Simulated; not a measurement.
# AgPt9Bi6, r2SCAN: a self-consistent calculation at fixed positions

Program: an electronic-structure code (development build), plane waves with its own PAW datasets. The cell is a known structure type with other elements put in, at an estimated volume, with no exact symmetry. It was generated, and needn't be a real material.

## Input

Lengths are in Å, energies in eV and positions fractional. Keys for the starting density, mixing and convergence are left out.

```yaml
crystal:
  lattice:
    - [-0.00086334, 3.86801654, 0.00126617]
    - [6.62845424, -1.93548496, 0.00322665]
    - [1.83346706, -0.00498572, -13.99087241]
  atoms:
    - { symbol: Ag, position: [0.538097, 0.014577, 0.490662] }
    - { symbol: Pt, position: [0.078574, 0.1657, 0.780406] }
    - { symbol: Pt, position: [0.852648, 0.821099, 0.228848] }
    - { symbol: Pt, position: [0.248404, 0.415006, 0.139245] }
    - { symbol: Pt, position: [0.838218, 0.592708, 0.889927] }
    - { symbol: Bi, position: [0.474665, 0.919466, 0.807249] }
    - { symbol: Bi, position: [0.614488, 0.134373, 0.184211] }
    - { symbol: Bi, position: [0.117798, 0.303795, 0.919025] }
    - { symbol: Bi, position: [0.86409, 0.686039, 0.062144] }
    - { symbol: Pt, position: [0.100102, 0.278483, 0.535148] }
    - { symbol: Pt, position: [0.873808, 0.712144, 0.456238] }
    - { symbol: Pt, position: [0.4884, 0.003812, 0.991257] }
    - { symbol: Bi, position: [0.241296, 0.488178, 0.3753] }
    - { symbol: Bi, position: [0.687021, 0.493347, 0.63844] }
    - { symbol: Pt, position: [0.331476, 0.757285, 0.662381] }
    - { symbol: Pt, position: [0.628768, 0.239571, 0.332097] }
kpoints:
  mp_grid: { grid: [5, 3, 2], shift: [0.0, 0.5, 0.0] }
magnetization:
  spin_polarized: false
scf:
  occupations: { method: fermi_dirac }
  lower_state_search: "off"
hamiltonian:
  pseudopotentials: { kind: paw }
  xc: r2scan
basis:
  ecutwfc: 500
```

## Result

- Free energy: -194893.8550 eV per cell, -12180.8659 eV per atom (its zero depends on the PAW datasets)
- Energy extrapolated to zero smearing: -194893.7361 eV per cell
- Valence electrons: 271
- k-points at the start of the run: 16
- Spin: not polarised

Electrons near each atom are the smooth valence density's integral over a sphere (radii in Å: Ag 1.40, Pt 1.40, Bi 1.40). The spheres may overlap, only waves up to 11 Å⁻¹ are summed, and the values aren't ionic charges.

| Atom | Electrons |
|---|---|
| Ag 1 | 18.17 |
| Pt 2 | 17.45 |
| Pt 3 | 16.93 |
| Pt 4 | 17.05 |
| Pt 5 | 17.12 |
| Bi 6 | 13.20 |
| Bi 7 | 13.22 |
| Bi 8 | 13.23 |
| Bi 9 | 12.97 |
| Pt 10 | 17.04 |
| Pt 11 | 16.90 |
| Pt 12 | 17.01 |
| Bi 13 | 13.02 |
| Bi 14 | 12.88 |
| Pt 15 | 17.13 |
| Pt 16 | 17.35 |

Long-wave Fourier components of the smooth valence density, as its integral over the cell times exp(-iG·r), in electrons:

| h k l | d, Å | Re | Im |
|---|---|---|---|
| 0 0 1 | 13.992 | -5.15 | -1.15 |
| 0 0 2 | 6.996 | 11.1 | 7.69 |
| 0 1 0 | 6.572 | 1.16 | -5.97 |
| 0 1 1 | 6.269 | -4.50 | 6.43 |
| 0 1 -1 | 5.673 | 11.5 | -3.08 |
| 0 1 2 | 5.133 | 7.62 | 8.93 |
| 0 0 3 | 4.664 | -24.8 | 3.07 |
| 0 1 -2 | 4.508 | -15.9 | -1.91 |
| 0 1 3 | 4.059 | -9.40 | 8.18 |
| 1 -1 0 | 3.711 | -12.7 | 4.45 |
| 1 0 0 | 3.710 | -3.03 | 9.21 |
| 1 -1 -1 | 3.620 | 14.0 | -0.24 |
| 1 0 1 | 3.619 | 26.8 | 5.43 |
| 0 1 -3 | 3.591 | -24.2 | 14.3 |

This state isn't known to be the ground state.
